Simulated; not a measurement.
# Ni2Cr4O8, PBE +U: a self-consistent calculation at fixed positions

Program: an electronic-structure code (development build), plane waves with its own PAW datasets. The cell matches entry 2009227 of the Crystallography Open Database, at 1.028 times its volume per atom.

## Input

Lengths are in Å, energies in eV and positions fractional. Keys for the starting density, mixing and convergence are left out.

```yaml
crystal:
  lattice:
    - [-2.93157741, 2.93157741, 4.27894658]
    - [2.93157741, -2.93157741, 4.27894658]
    - [2.93157741, 2.93157741, -4.27894658]
  atoms:
    - { symbol: Ni, position: [0.625, 0.375, 0.25], spin: -2.0 }
    - { symbol: Ni, position: [0.375, 0.625, 0.75], spin: -2.0 }
    - { symbol: Cr, position: [0.0, 0.0, 0.0], spin: 3.0 }
    - { symbol: Cr, position: [0.0, 0.5, 0.0], spin: 3.0 }
    - { symbol: Cr, position: [0.5, 0.0, 0.5], spin: 3.0 }
    - { symbol: Cr, position: [0.0, 0.0, 0.5], spin: 3.0 }
    - { symbol: O, position: [0.2158, 0.2337, 0.9821] }
    - { symbol: O, position: [0.2337, 0.7516, 0.0179] }
    - { symbol: O, position: [0.7516, 0.2337, 0.5179] }
    - { symbol: O, position: [0.2337, 0.2158, 0.4821] }
    - { symbol: O, position: [0.7842, 0.7663, 0.0179] }
    - { symbol: O, position: [0.7663, 0.7842, 0.5179] }
    - { symbol: O, position: [0.2484, 0.7663, 0.4821] }
    - { symbol: O, position: [0.7663, 0.2484, 0.9821] }
kpoints:
  mp_grid: { grid: [4, 4, 4], shift: [0.0, 0.0, 0.0] }
magnetization:
  spin_polarized: true
scf:
  occupations: { method: fermi_dirac, width: 0.1461 }
hamiltonian:
  pseudopotentials: { kind: paw }
  xc: pbe
  hubbard:
    projectors: all-electron-ortho-atomic
    sites:
      - { species: Cr, l: d, u: 6.02, j: 0.48 }
      - { species: Ni, l: d, u: 7.7, j: 0.43 }
basis:
  ecutwfc: 420
```

## Result

- Free energy: -29718.6229 eV per cell, -2122.7588 eV per atom (its zero depends on the PAW datasets)
- Energy extrapolated to zero smearing: -29718.6229 eV per cell
- Valence electrons: 140
- k-points at the start of the run: 36 (the crystal's symmetry wasn't imposed)
- Spin: collinear
- Total spin moment of the cell: about 8.0 μB

Electrons near each atom are the smooth valence density's integral over a sphere (radii in Å: Ni 1.38, Cr 1.40, O 0.95). The spheres may overlap, only waves up to 11 Å⁻¹ are summed, and the values aren't ionic charges. The spin moments are the program's own, from other spheres that don't overlap.

| Atom | Electrons | Spin moment, μB |
|---|---|---|
| Ni 1 | 17.53 | -1.71 |
| Ni 2 | 17.53 | -1.71 |
| Cr 3 | 13.95 | 2.48 |
| Cr 4 | 13.95 | 2.48 |
| Cr 5 | 13.95 | 2.48 |
| Cr 6 | 13.95 | 2.48 |
| O 7 | 5.78 | -0.05 |
| O 8 | 5.79 | -0.04 |
| O 9 | 5.78 | -0.05 |
| O 10 | 5.78 | -0.05 |
| O 11 | 5.78 | -0.05 |
| O 12 | 5.79 | -0.04 |
| O 13 | 5.78 | -0.05 |
| O 14 | 5.78 | -0.05 |

Long-wave Fourier components of the smooth valence density, as its integral over the cell times exp(-iG·r), in electrons:

| h k l | d, Å | Re | Im |
|---|---|---|---|
| 0 1 0 | 4.837 | 5.57 | -0.02 |
| 0 1 -1 | 4.837 | -5.55 | 0.00 |
| 1 0 0 | 4.837 | 5.55 | 0.00 |
| 1 0 -1 | 4.837 | 5.57 | 0.02 |
| 1 1 -1 | 4.279 | -0.02 | 0.00 |
| 0 2 -1 | 2.978 | -27.5 | -0.04 |
| 1 1 0 | 2.978 | 27.5 | 0.04 |
| 1 1 -2 | 2.978 | -27.5 | 0.04 |
| 2 0 -1 | 2.978 | 27.5 | -0.04 |
| 1 -1 1 | 2.932 | -26.9 | 0.00 |
| 1 -1 -1 | 2.932 | 26.9 | -0.08 |
| 1 2 -2 | 2.565 | 31.0 | 0.00 |
| 1 2 -1 | 2.565 | 31.0 | 0.04 |
| 2 1 -2 | 2.565 | 31.0 | -0.04 |

This state isn't known to be the ground state.
